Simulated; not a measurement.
# IrO6Ba2Sr, a composed functional: a self-consistent calculation at fixed positions

Program: an electronic-structure code (development build), plane waves with its own PAW datasets. The cell is a slab in vacuum. It was generated, and needn't be a real material.

## Input

Lengths are in Å, energies in eV and positions fractional. Keys for the starting density, mixing and convergence are left out.

```yaml
crystal:
  lattice:
    - [6.083254, 0.0, 0.0]
    - [-2.966102, -5.314901, 0.0]
    - [0.0, 0.0, 12.245412]
  atoms:
    - { symbol: Ir, position: [0.642734, 0.431298, 0.147565] }
    - { symbol: O, position: [0.47641, 0.092517, 0.228379] }
    - { symbol: O, position: [0.963006, 0.542793, 0.239222] }
    - { symbol: O, position: [0.804469, 0.224154, 0.053559] }
    - { symbol: O, position: [0.778013, 0.696805, 0.080849] }
    - { symbol: O, position: [0.452395, 0.521933, 0.237858] }
    - { symbol: O, position: [0.334907, 0.259536, 0.066294] }
    - { symbol: Ba, position: [0.292322, 0.710084, 0.028904] }
    - { symbol: Ba, position: [0.960609, 0.052634, 0.273894] }
    - { symbol: Sr, position: [0.310563, 0.696236, 0.350996] }
kpoints:
  mp_grid: { grid: [4, 4, 1], shift: [0.5, 0.0, 0.0] }
magnetization:
  spin_polarized: false
scf:
  occupations: { method: fermi_dirac, width: 0.0166 }
  lower_state_search: "off"
hamiltonian:
  pseudopotentials: { kind: paw }
  xc: { exchange: r2scan, correlation: pbesol }
basis:
  ecutwfc: 500
```

## Result

- Free energy: -30890.3448 eV per cell, -3089.0345 eV per atom (its zero depends on the PAW datasets)
- Energy extrapolated to zero smearing: -30890.3395 eV per cell
- Valence electrons: 83
- k-points at the start of the run: 8
- Spin: not polarised

Electrons near each atom are the smooth valence density's integral over a sphere (radii in Å: Ir 1.40, O 0.95, Ba 1.40, Sr 1.40). The spheres may overlap, only waves up to 11 Å⁻¹ are summed, and the values aren't ionic charges.

| Atom | Electrons |
|---|---|
| Ir 1 | 17.16 |
| O 2 | 5.62 |
| O 3 | 5.66 |
| O 4 | 5.47 |
| O 5 | 5.92 |
| O 6 | 5.79 |
| O 7 | 5.61 |
| Ba 8 | 7.25 |
| Ba 9 | 7.28 |
| Sr 10 | 8.22 |

Long-wave Fourier components of the smooth valence density, as its integral over the cell times exp(-iG·r), in electrons:

| h k l | d, Å | Re | Im |
|---|---|---|---|
| 0 0 1 | 12.245 | 30.1 | -56.5 |
| 0 0 2 | 6.123 | -12.3 | -22.9 |
| 0 1 0 | 5.315 | -17.8 | -1.78 |
| 1 0 0 | 5.312 | -12.1 | 4.08 |
| 1 -1 0 | 5.247 | -1.69 | -8.41 |
| 0 1 1 | 4.875 | -11.5 | 5.72 |
| 0 1 -1 | 4.875 | -6.99 | -20.2 |
| 1 0 1 | 4.873 | -1.99 | 17.6 |
| 1 0 -1 | 4.873 | -11.2 | 0.56 |
| 1 -1 1 | 4.823 | -5.58 | -11.3 |
| 1 -1 -1 | 4.823 | 10.6 | -9.33 |
| 0 0 3 | 4.082 | 2.31 | -3.44 |
| 0 1 2 | 4.014 | -8.07 | 13.1 |
| 0 1 -2 | 4.014 | 14.8 | -10.4 |

This state isn't known to be the ground state.
